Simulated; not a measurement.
# Sc10Sn6, a composed functional: a self-consistent calculation at fixed positions

Program: an electronic-structure code (development build), plane waves with its own PAW datasets. The cell matches entry 8104090 of the Crystallography Open Database, at 0.997 times its volume per atom.

## Input

Lengths are in Å, energies in eV and positions fractional. Keys for the starting density, mixing and convergence are left out.

```yaml
crystal:
  lattice:
    - [8.342563, 0.0, 0.0]
    - [-4.171282, 7.224873, 0.0]
    - [0.0, 0.0, 6.049852]
  atoms:
    - { symbol: Sc, position: [0.2376, 0.0, 0.25] }
    - { symbol: Sc, position: [0.2376, 0.2376, 0.75] }
    - { symbol: Sc, position: [0.0, 0.2376, 0.25] }
    - { symbol: Sc, position: [0.7624, 0.0, 0.75] }
    - { symbol: Sc, position: [0.7624, 0.7624, 0.25] }
    - { symbol: Sc, position: [0.0, 0.7624, 0.75] }
    - { symbol: Sc, position: [0.33333, 0.66667, 0.0] }
    - { symbol: Sc, position: [0.66666, 0.33333, 0.5] }
    - { symbol: Sc, position: [0.66667, 0.33333, 0.0] }
    - { symbol: Sc, position: [0.33334, 0.66667, 0.5] }
    - { symbol: Sn, position: [0.60493, 0.0, 0.25] }
    - { symbol: Sn, position: [0.60493, 0.60493, 0.75] }
    - { symbol: Sn, position: [0.0, 0.60493, 0.25] }
    - { symbol: Sn, position: [0.39507, 0.0, 0.75] }
    - { symbol: Sn, position: [0.39507, 0.39507, 0.25] }
    - { symbol: Sn, position: [0.0, 0.39507, 0.75] }
kpoints:
  mp_grid: { grid: [3, 3, 3], shift: [0.0, 0.0, 0.0] }
magnetization:
  spin_polarized: false
scf:
  occupations: { method: fermi_dirac }
  lower_state_search: "off"
hamiltonian:
  pseudopotentials: { kind: paw }
  xc:
    exchange: { pbe: { weight: 1.0, kappa: 0.878, mu: 0.1279 } }
    correlation: pbe
basis:
  ecutwfc: 420
```

## Result

- Free energy: -56775.9698 eV per cell, -3548.4981 eV per atom (its zero depends on the PAW datasets)
- Energy extrapolated to zero smearing: -56775.7818 eV per cell
- Valence electrons: 194
- k-points at the start of the run: 6
- Spin: not polarised

Electrons near each atom are the smooth valence density's integral over a sphere (radii in Å: Sc 1.40, Sn 1.40). The spheres may overlap, only waves up to 11 Å⁻¹ are summed, and the values aren't ionic charges.

| Atom | Electrons |
|---|---|
| Sc 1 | 9.43 |
| Sc 2 | 9.43 |
| Sc 3 | 9.43 |
| Sc 4 | 9.43 |
| Sc 5 | 9.43 |
| Sc 6 | 9.43 |
| Sc 7 | 9.59 |
| Sc 8 | 9.59 |
| Sc 9 | 9.59 |
| Sc 10 | 9.59 |
| Sn 11 | 12.49 |
| Sn 12 | 12.49 |
| Sn 13 | 12.49 |
| Sn 14 | 12.49 |
| Sn 15 | 12.49 |
| Sn 16 | 12.49 |

Long-wave Fourier components of the smooth valence density, as its integral over the cell times exp(-iG·r), in electrons:

| h k l | d, Å | Re | Im |
|---|---|---|---|
| 0 1 0 | 7.225 | -11.5 | 0.00 |
| 1 0 0 | 7.225 | -11.5 | 0.00 |
| 1 -1 0 | 7.225 | -11.5 | 0.00 |
| 1 1 0 | 4.171 | -8.77 | 0.00 |
| 1 -2 0 | 4.171 | -8.77 | 0.00 |
| 2 -1 0 | 4.171 | -8.77 | 0.00 |
| 0 2 0 | 3.612 | -0.37 | 0.00 |
| 2 0 0 | 3.612 | -0.37 | 0.00 |
| 2 -2 0 | 3.612 | -0.37 | 0.00 |
| 1 1 1 | 3.434 | 14.4 | 0.00 |
| 1 1 -1 | 3.434 | -14.4 | 0.00 |
| 1 -2 1 | 3.434 | 14.4 | 0.00 |
| 1 -2 -1 | 3.434 | -14.4 | 0.00 |
| 2 -1 1 | 3.434 | -14.4 | 0.00 |

This state isn't known to be the ground state.
